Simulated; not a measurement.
# SrMnCl3, PBE: a self-consistent calculation at fixed positions

Program: an electronic-structure code (development build), plane waves with its own PAW datasets. The cell is a known structure type with other elements put in, then strained and with its atoms displaced. It was generated, and needn't be a real material.

## Input

Lengths are in Å, energies in eV and positions fractional. Keys for the starting density, mixing and convergence are left out.

```yaml
crystal:
  lattice:
    - [4.617204, 0.013031, -0.001197]
    - [0.013031, 4.640071, 0.000451]
    - [-0.001197, 0.000451, 4.626919]
  atoms:
    - { symbol: Sr, position: [0.019107, 0.048426, 0.032963] }
    - { symbol: Mn, position: [0.508704, 0.518828, 0.504182] }
    - { symbol: Cl, position: [0.982872, 0.483459, 0.515815] }
    - { symbol: Cl, position: [0.524983, 0.961031, 0.468984] }
    - { symbol: Cl, position: [0.492238, 0.502682, 0.019799] }
kpoints:
  mp_grid: { grid: [4, 4, 4], shift: [0.5, 0.5, 0.5] }
magnetization:
  spin_polarized: false
scf:
  occupations: { method: gaussian, width: 0.0363 }
  lower_state_search: "off"
hamiltonian:
  pseudopotentials: { kind: paw }
  xc: pbe
basis:
  ecutwfc: 420
```

## Result

- Free energy: -10685.9038 eV per cell, -2137.1808 eV per atom (its zero depends on the PAW datasets)
- Energy extrapolated to zero smearing: -10685.9036 eV per cell
- Valence electrons: 46
- k-points at the start of the run: 32
- Spin: not polarised

Electrons near each atom are the smooth valence density's integral over a sphere (radii in Å: Sr 1.40, Mn 1.40, Cl 1.28). The spheres may overlap, only waves up to 11 Å⁻¹ are summed, and the values aren't ionic charges.

| Atom | Electrons |
|---|---|
| Sr 1 | 7.95 |
| Mn 2 | 15.17 |
| Cl 3 | 6.39 |
| Cl 4 | 6.47 |
| Cl 5 | 6.38 |

Long-wave Fourier components of the smooth valence density, as its integral over the cell times exp(-iG·r), in electrons:

| h k l | d, Å | Re | Im |
|---|---|---|---|
| 0 1 0 | 4.640 | -11.6 | 0.25 |
| 0 0 1 | 4.627 | -11.3 | -2.24 |
| 1 0 0 | 4.617 | -11.3 | 1.01 |
| 1 1 0 | 3.282 | 11.6 | -5.11 |
| 0 1 1 | 3.277 | 11.8 | -5.26 |
| 0 1 -1 | 3.276 | 12.0 | -1.35 |
| 1 0 -1 | 3.269 | 12.0 | -2.76 |
| 1 0 1 | 3.267 | 11.8 | -2.12 |
| 1 -1 0 | 3.264 | 12.3 | 3.48 |
| 1 1 -1 | 2.677 | 2.86 | 1.70 |
| 1 1 1 | 2.677 | 2.32 | 0.53 |
| 1 -1 -1 | 2.668 | 2.15 | -0.17 |
| 1 -1 1 | 2.666 | 2.90 | -1.55 |
| 0 2 0 | 2.320 | 17.2 | -2.49 |

This state isn't known to be the ground state.
